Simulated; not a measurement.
# CrCo2S4, PBEsol: a self-consistent calculation at fixed positions

Program: an electronic-structure code (development build), plane waves with its own PAW datasets. The cell is a known structure type with other elements put in, at an estimated volume. It was generated, and needn't be a real material.

## Input

Lengths are in Å, energies in eV and positions fractional. Keys for the starting density, mixing and convergence are left out.

```yaml
crystal:
  lattice:
    - [3.54659969, 0.0, 0.0]
    - [-1.77329934, 3.07144861, 0.0]
    - [0.0, 0.0, 11.70164392]
  atoms:
    - { symbol: Cr, position: [0.0, 0.0, 0.5] }
    - { symbol: Co, position: [0.3333, 0.6667, 0.2092] }
    - { symbol: Co, position: [0.6667, 0.3333, 0.7908] }
    - { symbol: S, position: [0.3333, 0.6667, 0.8694] }
    - { symbol: S, position: [0.6667, 0.3333, 0.1306] }
    - { symbol: S, position: [0.3333, 0.6667, 0.3927] }
    - { symbol: S, position: [0.6667, 0.3333, 0.6073] }
kpoints:
  mp_grid: { grid: [6, 6, 2], shift: [0.0, 0.0, 0.5] }
magnetization:
  spin_polarized: false
scf:
  occupations: { method: fermi_dirac }
  lower_state_search: "off"
hamiltonian:
  pseudopotentials: { kind: paw }
  xc: pbesol
basis:
  ecutwfc: 420
```

## Result

- Free energy: -17076.5425 eV per cell, -2439.5061 eV per atom (its zero depends on the PAW datasets)
- Energy extrapolated to zero smearing: -17076.3544 eV per cell
- Valence electrons: 72
- k-points at the start of the run: 21
- Spin: not polarised

Electrons near each atom are the smooth valence density's integral over a sphere (radii in Å: Cr 1.40, Co 1.39, S 1.32). The spheres may overlap, only waves up to 11 Å⁻¹ are summed, and the values aren't ionic charges.

| Atom | Electrons |
|---|---|
| Cr 1 | 13.48 |
| Co 2 | 16.92 |
| Co 3 | 16.92 |
| S 4 | 5.30 |
| S 5 | 5.30 |
| S 6 | 5.48 |
| S 7 | 5.48 |

Long-wave Fourier components of the smooth valence density, as its integral over the cell times exp(-iG·r), in electrons:

| h k l | d, Å | Re | Im |
|---|---|---|---|
| 0 0 1 | 11.702 | -6.24 | 0.00 |
| 0 0 2 | 5.851 | -13.2 | 0.00 |
| 0 0 3 | 3.901 | -32.6 | 0.00 |
| 1 0 0 | 3.071 | -8.54 | 0.00 |
| 0 1 0 | 3.071 | -8.54 | 0.00 |
| 1 -1 0 | 3.071 | -8.56 | 0.00 |
| 1 0 1 | 2.971 | -32.6 | 0.00 |
| 1 0 -1 | 2.971 | 8.26 | 0.00 |
| 0 1 1 | 2.971 | 8.26 | 0.00 |
| 0 1 -1 | 2.971 | -32.6 | 0.00 |
| 1 -1 1 | 2.971 | 8.25 | 0.00 |
| 1 -1 -1 | 2.971 | -32.6 | 0.00 |
| 0 0 4 | 2.925 | 12.7 | 0.00 |
| 1 0 2 | 2.720 | 15.9 | 0.00 |

This state isn't known to be the ground state.
